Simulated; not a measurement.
# La2S6Hf2, PBEsol: a self-consistent calculation at fixed positions

Program: an electronic-structure code (development build), plane waves with its own PAW datasets. The cell is a known structure type with other elements put in, at an estimated volume. It was generated, and needn't be a real material.

## Input

Lengths are in Å, energies in eV and positions fractional. Keys for the starting density, mixing and convergence are left out.

```yaml
crystal:
  lattice:
    - [3.881707, 0.0, 0.0]
    - [1.940853, -6.257026, 0.0]
    - [0.0, 0.0, -9.4921]
  atoms:
    - { symbol: La, position: [0.74759, 0.50482, 0.75] }
    - { symbol: La, position: [0.25241, 0.49518, 0.25] }
    - { symbol: S, position: [0.0831, 0.8338, 0.75] }
    - { symbol: S, position: [0.9169, 0.1662, 0.25] }
    - { symbol: Hf, position: [0.0, 0.0, 0.0] }
    - { symbol: Hf, position: [0.0, 0.0, 0.5] }
    - { symbol: S, position: [0.35719, 0.28562, 0.9393] }
    - { symbol: S, position: [0.64281, 0.71438, 0.4393] }
    - { symbol: S, position: [0.64281, 0.71438, 0.0607] }
    - { symbol: S, position: [0.35719, 0.28562, 0.5607] }
kpoints:
  mp_grid: { grid: [5, 3, 2], shift: [0.5, 0.5, 0.5] }
magnetization:
  spin_polarized: false
scf:
  occupations: { method: fermi_dirac, width: 0.0454 }
  lower_state_search: "off"
hamiltonian:
  pseudopotentials: { kind: paw }
  xc: pbesol
basis:
  ecutwfc: 420
```

## Result

- Free energy: -48846.4886 eV per cell, -4884.6489 eV per atom (its zero depends on the PAW datasets)
- Energy extrapolated to zero smearing: -48846.4689 eV per cell
- Valence electrons: 110
- k-points at the start of the run: 8
- Spin: not polarised

Electrons near each atom are the smooth valence density's integral over a sphere (radii in Å: La 1.40, S 1.32, Hf 1.40). The spheres may overlap, only waves up to 11 Å⁻¹ are summed, and the values aren't ionic charges.

| Atom | Electrons |
|---|---|
| La 1 | 8.19 |
| La 2 | 8.19 |
| S 3 | 5.44 |
| S 4 | 5.44 |
| Hf 5 | 23.80 |
| Hf 6 | 23.80 |
| S 7 | 5.34 |
| S 8 | 5.34 |
| S 9 | 5.34 |
| S 10 | 5.34 |

Long-wave Fourier components of the smooth valence density, as its integral over the cell times exp(-iG·r), in electrons:

| h k l | d, Å | Re | Im |
|---|---|---|---|
| 0 1 0 | 6.257 | 30.3 | 0.00 |
| 0 1 1 | 5.224 | -1.70 | 0.00 |
| 0 1 -1 | 5.224 | 1.70 | 0.00 |
| 0 0 2 | 4.746 | 33.0 | 0.00 |
| 0 1 2 | 3.781 | 44.4 | 0.00 |
| 0 1 -2 | 3.781 | 44.4 | 0.00 |
| 1 0 0 | 3.707 | 36.0 | 0.00 |
| 1 1 0 | 3.707 | 36.0 | 0.00 |
| 1 0 1 | 3.453 | -2.78 | 0.00 |
| 1 0 -1 | 3.453 | 2.78 | 0.00 |
| 1 1 1 | 3.453 | 2.78 | 0.00 |
| 1 1 -1 | 3.453 | -2.78 | 0.00 |
| 0 2 0 | 3.128 | 31.0 | 0.00 |
| 0 2 1 | 2.971 | -5.64 | 0.00 |

This state isn't known to be the ground state.
